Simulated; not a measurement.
# Ge2Mo6, PBE0: a self-consistent calculation at fixed positions

Program: an electronic-structure code (development build), plane waves with its own PAW datasets. The cell is a known structure type with other elements put in, at an estimated volume. It was generated, and needn't be a real material.

## Input

Lengths are in Å, energies in eV and positions fractional. Keys for the starting density, mixing and convergence are left out.

```yaml
crystal:
  lattice:
    - [5.01208, 0.0, 0.0]
    - [0.0, 5.01208, 0.0]
    - [0.0, 0.0, 5.01208]
  atoms:
    - { symbol: Ge, position: [0.0, 0.0, 0.0] }
    - { symbol: Ge, position: [0.5, 0.5, 0.5] }
    - { symbol: Mo, position: [0.25, 0.0, 0.5] }
    - { symbol: Mo, position: [0.5, 0.75, 0.0] }
    - { symbol: Mo, position: [0.75, 0.0, 0.5] }
    - { symbol: Mo, position: [0.5, 0.25, 0.0] }
    - { symbol: Mo, position: [0.0, 0.5, 0.75] }
    - { symbol: Mo, position: [0.0, 0.5, 0.25] }
kpoints:
  mp_grid: { grid: [2, 2, 2], shift: [0, 0, 0] }
magnetization:
  spin_polarized: false
scf:
  occupations: { method: fermi_dirac, width: 0.0422 }
hamiltonian:
  pseudopotentials: { kind: paw }
  xc: pbe0
basis:
  ecutwfc: 420
```

## Result

The hybrid ran on the mesh above. Its free energy and density were then corrected to a 4×4×4 mesh, by adding the change that a PBE run showed between the two meshes.

- Free energy: -38337.9178 eV per cell, -4792.2397 eV per atom (its zero depends on the PAW datasets)
- Valence electrons: 112
- k-points at the start of the run: 4
- Spin: not polarised

Electrons near each atom are the smooth valence density's integral over a sphere (radii in Å: Ge 1.40, Mo 1.40). The spheres may overlap, only waves up to 11 Å⁻¹ are summed, and the values aren't ionic charges.

| Atom | Electrons |
|---|---|
| Ge 1 | 13.28 |
| Ge 2 | 13.28 |
| Mo 3 | 12.74 |
| Mo 4 | 12.74 |
| Mo 5 | 12.74 |
| Mo 6 | 12.74 |
| Mo 7 | 12.74 |
| Mo 8 | 12.74 |

Long-wave Fourier components of the smooth valence density, as its integral over the cell times exp(-iG·r), in electrons:

| h k l | d, Å | Re | Im |
|---|---|---|---|
| 0 1 1 | 3.544 | 3.03 | 0.00 |
| 0 1 -1 | 3.544 | 3.03 | 0.00 |
| 1 0 1 | 3.544 | 3.03 | 0.00 |
| 1 0 -1 | 3.544 | 3.03 | 0.00 |
| 1 1 0 | 3.544 | 3.03 | 0.00 |
| 1 -1 0 | 3.544 | 3.03 | 0.00 |
| 0 0 2 | 2.506 | 29.8 | 0.00 |
| 0 2 0 | 2.506 | 29.8 | 0.00 |
| 2 0 0 | 2.506 | 29.8 | 0.00 |
| 0 1 2 | 2.241 | 20.8 | 0.00 |
| 0 1 -2 | 2.241 | 20.8 | 0.00 |
| 0 2 1 | 2.241 | -20.8 | 0.00 |
| 0 2 -1 | 2.241 | -20.8 | 0.00 |
| 1 0 2 | 2.241 | -20.8 | 0.00 |

This state isn't known to be the ground state.
